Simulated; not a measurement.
# Sn4Gd4Ni4, a composed functional: a self-consistent calculation at fixed positions

Program: an electronic-structure code (development build), plane waves with its own PAW datasets. The cell is strained, with displaced atoms. It was generated, and needn't be a real material.

## Input

Lengths are in Å, energies in eV and positions fractional. Keys for the starting density, mixing and convergence are left out.

```yaml
crystal:
  lattice:
    - [7.240334, 0.047983, -0.056074]
    - [0.029704, 4.362418, -0.022141]
    - [-0.05953, -0.037972, 8.078491]
  atoms:
    - { symbol: Sn, position: [0.262665, 0.315654, 0.409154] }
    - { symbol: Sn, position: [0.241496, 0.704736, 0.947845] }
    - { symbol: Sn, position: [0.793072, 0.265091, 0.100682] }
    - { symbol: Sn, position: [0.712752, 0.798433, 0.556777] }
    - { symbol: Gd, position: [0.980025, 0.19521, 0.717434] }
    - { symbol: Gd, position: [0.509402, 0.787012, 0.191439] }
    - { symbol: Gd, position: [0.495549, 0.257935, 0.784732] }
    - { symbol: Gd, position: [0.937003, 0.738395, 0.302071] }
    - { symbol: Ni, position: [0.198656, 0.215115, 0.08564] }
    - { symbol: Ni, position: [0.35497, 0.71039, 0.637414] }
    - { symbol: Ni, position: [0.67625, 0.253801, 0.412874] }
    - { symbol: Ni, position: [0.829313, 0.786539, 0.935392] }
kpoints:
  mp_grid: { grid: [3, 4, 3], shift: [0.5, 0.5, 0.0] }
magnetization:
  spin_polarized: false
scf:
  occupations: { method: fermi_dirac, width: 0.0343 }
  lower_state_search: "off"
hamiltonian:
  pseudopotentials: { kind: paw }
  xc: { exchange: { slater: 0.15, rpw86: 0.85 }, correlation: lda }
basis:
  ecutwfc: 420
```

## Result

- Free energy: -85535.0833 eV per cell, -7127.9236 eV per atom (its zero depends on the PAW datasets)
- Energy extrapolated to zero smearing: -85535.0415 eV per cell
- Valence electrons: 200
- k-points at the start of the run: 18
- Spin: not polarised

Electrons near each atom are the smooth valence density's integral over a sphere (radii in Å: Sn 1.40, Gd 1.40, Ni 1.38). The spheres may overlap, only waves up to 11 Å⁻¹ are summed, and the values aren't ionic charges.

| Atom | Electrons |
|---|---|
| Sn 1 | 12.40 |
| Sn 2 | 12.62 |
| Sn 3 | 12.62 |
| Sn 4 | 12.72 |
| Gd 5 | 15.89 |
| Gd 6 | 16.01 |
| Gd 7 | 15.99 |
| Gd 8 | 16.08 |
| Ni 9 | 17.68 |
| Ni 10 | 17.66 |
| Ni 11 | 17.81 |
| Ni 12 | 17.60 |

Long-wave Fourier components of the smooth valence density, as its integral over the cell times exp(-iG·r), in electrons:

| h k l | d, Å | Re | Im |
|---|---|---|---|
| 0 0 1 | 8.078 | 5.26 | -2.59 |
| 1 0 0 | 7.239 | -5.76 | 8.58 |
| 1 0 -1 | 5.432 | 6.14 | -4.34 |
| 1 0 1 | 5.351 | 23.8 | -13.8 |
| 0 1 0 | 4.362 | 3.73 | 0.00 |
| 0 0 2 | 4.039 | 1.91 | -5.32 |
| 0 1 -1 | 3.854 | 8.41 | 2.56 |
| 0 1 1 | 3.823 | 4.04 | 5.70 |
| 1 1 0 | 3.758 | -0.10 | 8.25 |
| 1 -1 0 | 3.714 | 10.9 | 14.6 |
| 2 0 0 | 3.620 | -23.5 | 18.2 |
| 1 0 -2 | 3.550 | 22.5 | -4.57 |
| 1 0 2 | 3.505 | -13.0 | 10.8 |
| 1 1 -1 | 3.429 | -7.99 | -23.7 |

A later search on this cell and these settings reached a state 1.9 meV per atom lower, so the state above isn't the ground state.
